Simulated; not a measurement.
# Rh5Dy, PBE: a self-consistent calculation at fixed positions

Program: an electronic-structure code (development build), plane waves with its own PAW datasets. The cell is disordered. It was generated, and needn't be a real material.

## Input

Lengths are in Å, energies in eV and positions fractional. Keys for the starting density, mixing and convergence are left out.

```yaml
crystal:
  lattice:
    - [4.21135, 0.154489, -0.523768]
    - [-0.325495, 4.976282, -0.033739]
    - [-1.13788, 0.62317, 4.943691]
  atoms:
    - { symbol: Rh, position: [0.048444, 0.695005, 0.888275] }
    - { symbol: Rh, position: [0.454849, 0.928367, 0.686176] }
    - { symbol: Rh, position: [0.283414, 0.184135, 0.005402] }
    - { symbol: Rh, position: [0.379053, 0.44983, 0.591324] }
    - { symbol: Rh, position: [0.844197, 0.204902, 0.499118] }
    - { symbol: Dy, position: [0.697589, 0.734342, 0.251834] }
kpoints:
  mp_grid: { grid: [5, 4, 4], shift: [0.5, 0.5, 0.0] }
magnetization:
  spin_polarized: false
scf:
  occupations: { method: fermi_dirac }
  lower_state_search: "off"
hamiltonian:
  pseudopotentials: { kind: paw }
  xc: pbe
basis:
  ecutwfc: 420
```

## Result

- Free energy: -42615.2176 eV per cell, -7102.5363 eV per atom (its zero depends on the PAW datasets)
- Energy extrapolated to zero smearing: -42614.7786 eV per cell
- Valence electrons: 105
- k-points at the start of the run: 40
- Spin: not polarised

Electrons near each atom are the smooth valence density's integral over a sphere (radii in Å: Rh 1.40, Dy 1.40). The spheres may overlap, only waves up to 11 Å⁻¹ are summed, and the values aren't ionic charges.

| Atom | Electrons |
|---|---|
| Rh 1 | 16.35 |
| Rh 2 | 16.59 |
| Rh 3 | 16.28 |
| Rh 4 | 16.47 |
| Rh 5 | 16.44 |
| Dy 6 | 18.18 |

Long-wave Fourier components of the smooth valence density, as its integral over the cell times exp(-iG·r), in electrons:

| h k l | d, Å | Re | Im |
|---|---|---|---|
| 0 1 0 | 4.944 | 2.55 | 4.87 |
| 0 0 1 | 4.775 | -6.68 | 12.7 |
| 1 0 0 | 4.000 | -9.79 | -4.05 |
| 1 0 -1 | 3.745 | -11.8 | -13.5 |
| 0 1 1 | 3.678 | 7.38 | 12.8 |
| 0 1 -1 | 3.234 | 0.25 | 7.31 |
| 1 1 0 | 3.136 | -15.5 | 2.39 |
| 1 -1 -1 | 3.115 | 2.37 | -4.50 |
| 1 -1 0 | 3.084 | 6.79 | 2.79 |
| 1 1 -1 | 2.871 | -10.8 | -2.74 |
| 1 0 1 | 2.659 | 27.5 | -15.5 |
| 0 2 0 | 2.472 | -18.3 | -6.83 |
| 1 0 -2 | 2.441 | 16.6 | -32.5 |
| 1 1 1 | 2.427 | -26.6 | 9.42 |

This state isn't known to be the ground state.
